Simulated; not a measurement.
# Hg4Br4S4Cu4, PBE: a self-consistent calculation at fixed positions

Program: an electronic-structure code (development build), plane waves with its own PAW datasets. The cell matches entry 1535021 of the Crystallography Open Database, at 0.991 times its volume per atom.

## Input

Lengths are in Å, energies in eV and positions fractional. Keys for the starting density, mixing and convergence are left out.

```yaml
crystal:
  lattice:
    - [9.978374, 0.0, 0.0]
    - [0.0, 9.155715, 0.0]
    - [0.0, 0.0, 4.125355]
  atoms:
    - { symbol: Hg, position: [0.25, 0.22347, 0.5] }
    - { symbol: Hg, position: [0.75, 0.77653, 0.5] }
    - { symbol: Br, position: [0.25, 0.9779, 0.0] }
    - { symbol: Br, position: [0.75, 0.0221, 0.0] }
    - { symbol: Hg, position: [0.5, 0.5, 0.5] }
    - { symbol: Hg, position: [0.0, 0.5, 0.5] }
    - { symbol: S, position: [0.4852, 0.2428, 0.5] }
    - { symbol: S, position: [0.5148, 0.7572, 0.5] }
    - { symbol: S, position: [0.9852, 0.7572, 0.5] }
    - { symbol: S, position: [0.0148, 0.2428, 0.5] }
    - { symbol: Br, position: [0.25, 0.5371, 0.0] }
    - { symbol: Br, position: [0.75, 0.4629, 0.0] }
    - { symbol: Cu, position: [0.5758, 0.2064, 0.0] }
    - { symbol: Cu, position: [0.4242, 0.7936, 0.0] }
    - { symbol: Cu, position: [0.0758, 0.7936, 0.0] }
    - { symbol: Cu, position: [0.9242, 0.2064, 0.0] }
kpoints:
  mp_grid: { grid: [2, 2, 4], shift: [0.0, 0.5, 0.0] }
magnetization:
  spin_polarized: false
scf:
  occupations: { method: fermi_dirac }
  lower_state_search: "off"
hamiltonian:
  pseudopotentials: { kind: paw }
  xc: pbe
basis:
  ecutwfc: 420
```

## Result

- Free energy: -96499.7145 eV per cell, -6031.2322 eV per atom (its zero depends on the PAW datasets)
- Energy extrapolated to zero smearing: -96499.7136 eV per cell
- Valence electrons: 208
- k-points at the start of the run: 6
- Spin: not polarised

Electrons near each atom are the smooth valence density's integral over a sphere (radii in Å: Hg 1.40, Br 1.40, S 1.32, Cu 1.40). The spheres may overlap, only waves up to 11 Å⁻¹ are summed, and the values aren't ionic charges.

| Atom | Electrons |
|---|---|
| Hg 1 | 18.67 |
| Hg 2 | 18.67 |
| Br 3 | 6.16 |
| Br 4 | 6.16 |
| Hg 5 | 18.65 |
| Hg 6 | 18.65 |
| S 7 | 5.52 |
| S 8 | 5.52 |
| S 9 | 5.52 |
| S 10 | 5.52 |
| Br 11 | 6.03 |
| Br 12 | 6.03 |
| Cu 13 | 18.55 |
| Cu 14 | 18.55 |
| Cu 15 | 18.55 |
| Cu 16 | 18.55 |

Long-wave Fourier components of the smooth valence density, as the integral over the cell of the density times exp(-iG·r), in electrons:

| h k l | d, Å | Re | Im |
|---|---|---|---|
| 0 1 0 | 9.156 | -10.4 | 0.00 |
| 1 1 0 | 6.746 | -1.35 | 0.00 |
| 1 -1 0 | 6.746 | 1.35 | 0.00 |
| 2 0 0 | 4.989 | 36.5 | 0.00 |
| 0 2 0 | 4.578 | -54.1 | 0.00 |
| 2 1 0 | 4.381 | -25.6 | 0.00 |
| 2 -1 0 | 4.381 | -25.6 | 0.00 |
| 1 2 0 | 4.161 | 3.92 | 0.00 |
| 1 -2 0 | 4.161 | -3.92 | 0.00 |
| 0 0 1 | 4.125 | 6.25 | 0.00 |
| 0 1 1 | 3.761 | 40.9 | 0.00 |
| 0 1 -1 | 3.761 | 40.9 | 0.00 |
| 1 1 1 | 3.519 | 58.9 | 0.00 |
| 1 1 -1 | 3.519 | 58.9 | 0.00 |

This state isn't known to be the ground state.
